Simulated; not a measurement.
# V4Co4Si4, a composed functional: a self-consistent calculation at fixed positions

Program: an electronic-structure code (development build), plane waves with its own PAW datasets. The cell is strained, with displaced atoms. It was generated, and needn't be a real material.

## Input

Lengths are in Å, energies in eV and positions fractional. Keys for the starting density, mixing and convergence are left out.

```yaml
crystal:
  lattice:
    - [6.0341, 0.004961, -0.00145]
    - [0.002997, 3.614126, 0.006998]
    - [-0.00167, 0.013341, 6.89974]
  atoms:
    - { symbol: V, position: [0.027043, 0.261466, 0.823372] }
    - { symbol: V, position: [0.473978, 0.750523, 0.321752] }
    - { symbol: V, position: [0.52872, 0.244389, 0.68051] }
    - { symbol: V, position: [0.965176, 0.756796, 0.184259] }
    - { symbol: Co, position: [0.150346, 0.256253, 0.447447] }
    - { symbol: Co, position: [0.351758, 0.7596, 0.94188] }
    - { symbol: Co, position: [0.644596, 0.243291, 0.064414] }
    - { symbol: Co, position: [0.856925, 0.747427, 0.557648] }
    - { symbol: Si, position: [0.262104, 0.240917, 0.131858] }
    - { symbol: Si, position: [0.228954, 0.739357, 0.629138] }
    - { symbol: Si, position: [0.761691, 0.253495, 0.373729] }
    - { symbol: Si, position: [0.737163, 0.739123, 0.877648] }
kpoints:
  mp_grid: { grid: [3, 5, 3], shift: [0.5, 0.5, 0.5] }
magnetization:
  spin_polarized: false
scf:
  occupations: { method: fermi_dirac }
  lower_state_search: "off"
hamiltonian:
  pseudopotentials: { kind: paw }
  xc: { exchange: r2scan, correlation: pbe }
basis:
  ecutwfc: 500
```

## Result

- Free energy: -34752.6373 eV per cell, -2896.0531 eV per atom (its zero depends on the PAW datasets)
- Energy extrapolated to zero smearing: -34752.5166 eV per cell
- Valence electrons: 136
- k-points at the start of the run: 23
- Spin: not polarised

Electrons near each atom are the smooth valence density's integral over a sphere (radii in Å: V 1.40, Co 1.39, Si 1.40). The spheres may overlap, only waves up to 11 Å⁻¹ are summed, and the values aren't ionic charges.

| Atom | Electrons |
|---|---|
| V 1 | 12.19 |
| V 2 | 12.19 |
| V 3 | 12.14 |
| V 4 | 12.20 |
| Co 5 | 17.29 |
| Co 6 | 17.22 |
| Co 7 | 17.28 |
| Co 8 | 17.28 |
| Si 9 | 4.07 |
| Si 10 | 4.16 |
| Si 11 | 4.14 |
| Si 12 | 4.06 |

Long-wave Fourier components of the smooth valence density, as the integral over the cell of the density times exp(-iG·r), in electrons:

| h k l | d, Å | Re | Im |
|---|---|---|---|
| 0 0 1 | 6.900 | -0.58 | -0.37 |
| 1 0 0 | 6.034 | 0.00 | 0.10 |
| 1 0 -1 | 4.543 | -17.7 | -0.55 |
| 1 0 1 | 4.541 | -15.1 | 1.12 |
| 0 1 0 | 3.614 | 0.56 | 0.01 |
| 0 0 2 | 3.450 | 16.8 | -0.70 |
| 0 1 1 | 3.207 | 10.7 | -0.77 |
| 0 1 -1 | 3.196 | -7.25 | 0.58 |
| 1 1 0 | 3.103 | -2.25 | 0.87 |
| 1 -1 0 | 3.098 | -1.41 | -0.51 |
| 2 0 0 | 3.017 | 13.0 | 0.50 |
| 1 0 -2 | 2.996 | -26.4 | -1.94 |
| 1 0 2 | 2.994 | 27.8 | -1.44 |
| 1 1 1 | 2.833 | 32.0 | -1.97 |

This state isn't known to be the ground state. Spin polarisation was switched off, and a magnetic state may lie much lower.
